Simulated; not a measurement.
# Pt2Tl4, r2SCAN: a self-consistent calculation at fixed positions

Program: an electronic-structure code (development build), plane waves with its own PAW datasets. The cell is strained, with displaced atoms. It was generated, and needn't be a real material.

## Input

Lengths are in Å, energies in eV and positions fractional. Keys for the starting density, mixing and convergence are left out.

```yaml
crystal:
  lattice:
    - [-0.032535, 0.045596, 5.637287]
    - [3.511141, -3.45036, 2.770754]
    - [3.595243, 3.501927, -2.810638]
  atoms:
    - { symbol: Pt, position: [0.261622, 0.924724, 0.91265] }
    - { symbol: Pt, position: [0.717399, 0.00662, 0.037373] }
    - { symbol: Tl, position: [0.549596, 0.561087, 0.769653] }
    - { symbol: Tl, position: [0.181361, 0.149129, 0.532304] }
    - { symbol: Tl, position: [0.383041, 0.468292, 0.185046] }
    - { symbol: Tl, position: [0.840027, 0.803167, 0.4688] }
kpoints:
  mp_grid: { grid: [4, 4, 4], shift: [0.0, 0.5, 0.5] }
magnetization:
  spin_polarized: false
scf:
  occupations: { method: fermi_dirac }
  lower_state_search: "off"
hamiltonian:
  pseudopotentials: { kind: paw }
  xc: r2scan
basis:
  ecutwfc: 500
```

## Result

- Free energy: -70904.9586 eV per cell, -11817.4931 eV per atom (its zero depends on the PAW datasets)
- Energy extrapolated to zero smearing: -70904.9177 eV per cell
- Valence electrons: 88
- k-points at the start of the run: 32
- Spin: not polarised

Electrons near each atom are the smooth valence density's integral over a sphere (radii in Å: Pt 1.40, Tl 1.40). The spheres may overlap, only waves up to 11 Å⁻¹ are summed, and the values aren't ionic charges.

| Atom | Electrons |
|---|---|
| Pt 1 | 17.46 |
| Pt 2 | 17.08 |
| Tl 3 | 11.72 |
| Tl 4 | 11.41 |
| Tl 5 | 11.35 |
| Tl 6 | 11.39 |

Long-wave Fourier components of the smooth valence density, as its integral over the cell times exp(-iG·r), in electrons:

| h k l | d, Å | Re | Im |
|---|---|---|---|
| 0 0 1 | 5.023 | 12.7 | 5.12 |
| 0 1 0 | 4.949 | 18.2 | 9.28 |
| 1 0 -1 | 4.441 | -21.6 | 2.42 |
| 1 0 0 | 4.425 | -10.9 | -4.26 |
| 1 1 0 | 4.391 | 5.65 | 1.63 |
| 1 1 -1 | 4.355 | -10.2 | -0.12 |
| 0 1 1 | 3.553 | 5.51 | 6.20 |
| 0 1 -1 | 3.498 | 15.0 | -0.17 |
| 2 1 -1 | 2.818 | 5.55 | -1.21 |
| 1 0 -2 | 2.778 | 6.73 | 2.47 |
| 1 1 1 | 2.771 | 28.6 | 7.85 |
| 1 -1 -1 | 2.770 | -25.5 | 7.10 |
| 1 0 1 | 2.766 | -7.22 | -1.75 |
| 1 -1 0 | 2.753 | 16.2 | 2.08 |

This state isn't known to be the ground state.
